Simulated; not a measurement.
# Pd4Sb8, a composed functional: a self-consistent calculation at fixed positions

Program: an electronic-structure code (development build), plane waves with its own PAW datasets. The cell matches entry 9012347 of the Crystallography Open Database, at 0.981 times its volume per atom.

## Input

Lengths are in Å, energies in eV and positions fractional. Keys for the starting density, mixing and convergence are left out.

```yaml
crystal:
  lattice:
    - [6.42309072, 0.0, 0.0]
    - [0.0, 6.42309072, 0.0]
    - [0.0, 0.0, 6.42309072]
  atoms:
    - { symbol: Pd, position: [0.0, 0.0, 0.0] }
    - { symbol: Pd, position: [0.5, 0.0, 0.5] }
    - { symbol: Pd, position: [0.5, 0.5, 0.0] }
    - { symbol: Pd, position: [0.0, 0.5, 0.5] }
    - { symbol: Sb, position: [0.3733, 0.3733, 0.3733] }
    - { symbol: Sb, position: [0.1267, 0.6267, 0.8733] }
    - { symbol: Sb, position: [0.8733, 0.1267, 0.6267] }
    - { symbol: Sb, position: [0.6267, 0.8733, 0.1267] }
    - { symbol: Sb, position: [0.6267, 0.6267, 0.6267] }
    - { symbol: Sb, position: [0.8733, 0.3733, 0.1267] }
    - { symbol: Sb, position: [0.1267, 0.8733, 0.3733] }
    - { symbol: Sb, position: [0.3733, 0.1267, 0.8733] }
kpoints:
  mp_grid: { grid: [3, 3, 3], shift: [0.5, 0.5, 0.5] }
magnetization:
  spin_polarized: false
scf:
  occupations: { method: fermi_dirac }
  lower_state_search: "off"
hamiltonian:
  pseudopotentials: { kind: paw }
  xc: { exchange: { slater: 0.55, rpbe: 0.45 }, correlation: lyp }
basis:
  ecutwfc: 420
```

## Result

- Free energy: -78467.0877 eV per cell, -6538.9240 eV per atom (its zero depends on the PAW datasets)
- Energy extrapolated to zero smearing: -78467.0357 eV per cell
- Valence electrons: 192
- k-points at the start of the run: 4
- Spin: not polarised

Electrons near each atom are the smooth valence density's integral over a sphere (radii in Å: Pd 1.40, Sb 1.40). The spheres may overlap, only waves up to 11 Å⁻¹ are summed, and the values aren't ionic charges.

| Atom | Electrons |
|---|---|
| Pd 1 | 17.55 |
| Pd 2 | 17.55 |
| Pd 3 | 17.55 |
| Pd 4 | 17.55 |
| Sb 5 | 13.18 |
| Sb 6 | 13.18 |
| Sb 7 | 13.18 |
| Sb 8 | 13.18 |
| Sb 9 | 13.18 |
| Sb 10 | 13.18 |
| Sb 11 | 13.18 |
| Sb 12 | 13.18 |

Long-wave Fourier components of the smooth valence density, as its integral over the cell times exp(-iG·r), in electrons:

| h k l | d, Å | Re | Im |
|---|---|---|---|
| 1 1 1 | 3.708 | 25.3 | 0.00 |
| 1 1 -1 | 3.708 | 25.3 | 0.00 |
| 1 -1 1 | 3.708 | 25.3 | 0.00 |
| 1 -1 -1 | 3.708 | 25.3 | 0.00 |
| 0 0 2 | 3.212 | 47.5 | 0.00 |
| 0 2 0 | 3.212 | 47.5 | 0.00 |
| 2 0 0 | 3.212 | 47.5 | 0.00 |
| 0 2 1 | 2.873 | 48.7 | 0.00 |
| 0 2 -1 | 2.873 | -48.7 | 0.00 |
| 1 0 2 | 2.873 | 48.7 | 0.00 |
| 1 0 -2 | 2.873 | -48.7 | 0.00 |
| 2 1 0 | 2.873 | 48.7 | 0.00 |
| 2 -1 0 | 2.873 | -48.7 | 0.00 |
| 1 1 2 | 2.622 | -31.4 | 0.00 |

This state isn't known to be the ground state.
